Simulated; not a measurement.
# H7N4Na4, PBE: a self-consistent calculation at fixed positions

Program: an electronic-structure code (development build), plane waves with its own PAW datasets. The cell is a crystal's, with a point defect. It was generated, and needn't be a real material.

## Input

Lengths are in Å, energies in eV and positions fractional. Keys for the starting density, mixing and convergence are left out.

```yaml
crystal:
  lattice:
    - [-4.468754, -0.000784, 4.003906]
    - [4.452182, 0.008143, 3.985509]
    - [-0.003071, 5.190929, 3.99948]
  atoms:
    - { symbol: H, position: [0.322195, 0.406131, 0.89496] }
    - { symbol: H, position: [0.29877, 0.208147, 0.122669] }
    - { symbol: H, position: [0.57711, 0.667737, 0.107509] }
    - { symbol: H, position: [0.792888, 0.711938, 0.879929] }
    - { symbol: H, position: [0.47119, 0.062304, 0.363021] }
    - { symbol: H, position: [0.142882, 0.590618, 0.403794] }
    - { symbol: H, position: [0.979361, 0.560711, 0.609955] }
    - { symbol: "N", position: [0.245056, 0.249078, 0.99275] }
    - { symbol: "N", position: [0.76224, 0.776312, 0.996671] }
    - { symbol: "N", position: [0.515398, 0.010744, 0.513742] }
    - { symbol: "N", position: [0.974283, 0.491548, 0.502329] }
    - { symbol: Na, position: [0.863691, 0.866707, 0.275777] }
    - { symbol: Na, position: [0.143046, 0.140458, 0.704025] }
    - { symbol: Na, position: [0.892927, 0.400831, 0.219558] }
    - { symbol: Na, position: [0.602671, 0.117813, 0.789105] }
kpoints:
  mp_grid: { grid: [4, 4, 4], shift: [0.0, 0.5, 0.0] }
magnetization:
  spin_polarized: false
scf:
  occupations: { method: fermi_dirac }
  lower_state_search: "off"
hamiltonian:
  pseudopotentials: { kind: paw }
  xc: pbe
basis:
  ecutwfc: 420
```

## Result

- Free energy: -7592.9828 eV per cell, -506.1989 eV per atom (its zero depends on the PAW datasets)
- Energy extrapolated to zero smearing: -7592.8735 eV per cell
- Valence electrons: 63
- k-points at the start of the run: 32
- Spin: not polarised

Electrons near each atom are the smooth valence density's integral over a sphere (radii in Å: H 0.66, N 1.02, Na 1.40). The spheres may overlap, only waves up to 11 Å⁻¹ are summed, and the values aren't ionic charges.

| Atom | Electrons |
|---|---|
| H 1 | 1.43 |
| H 2 | 1.05 |
| H 3 | 1.03 |
| H 4 | 1.11 |
| H 5 | 0.91 |
| H 6 | 1.24 |
| H 7 | 1.10 |
| N 8 | 5.49 |
| N 9 | 5.34 |
| N 10 | 4.76 |
| N 11 | 5.44 |
| Na 12 | 8.39 |
| Na 13 | 8.37 |
| Na 14 | 8.39 |
| Na 15 | 8.43 |

Long-wave Fourier components of the smooth valence density, as its integral over the cell times exp(-iG·r), in electrons:

| h k l | d, Å | Re | Im |
|---|---|---|---|
| 0 0 1 | 5.187 | 0.56 | -0.04 |
| 1 0 1 | 5.170 | 7.84 | -9.73 |
| 1 0 0 | 5.170 | 9.93 | 9.71 |
| 0 1 1 | 5.160 | 10.6 | 9.78 |
| 0 1 0 | 5.148 | 8.80 | -10.1 |
| 1 -1 0 | 4.460 | 0.67 | -1.40 |
| 1 1 1 | 3.995 | -0.62 | 1.09 |
| 1 -1 -1 | 3.385 | 11.9 | 0.75 |
| 1 -1 1 | 3.379 | 12.9 | 1.00 |
| 1 1 2 | 3.168 | -23.1 | 0.81 |
| 1 1 0 | 3.162 | -22.6 | 1.65 |
| 0 1 2 | 2.992 | -11.0 | 10.1 |
| 1 0 2 | 2.992 | -11.3 | -12.2 |
| 1 0 -1 | 2.992 | -12.5 | 11.7 |

This state isn't known to be the ground state.
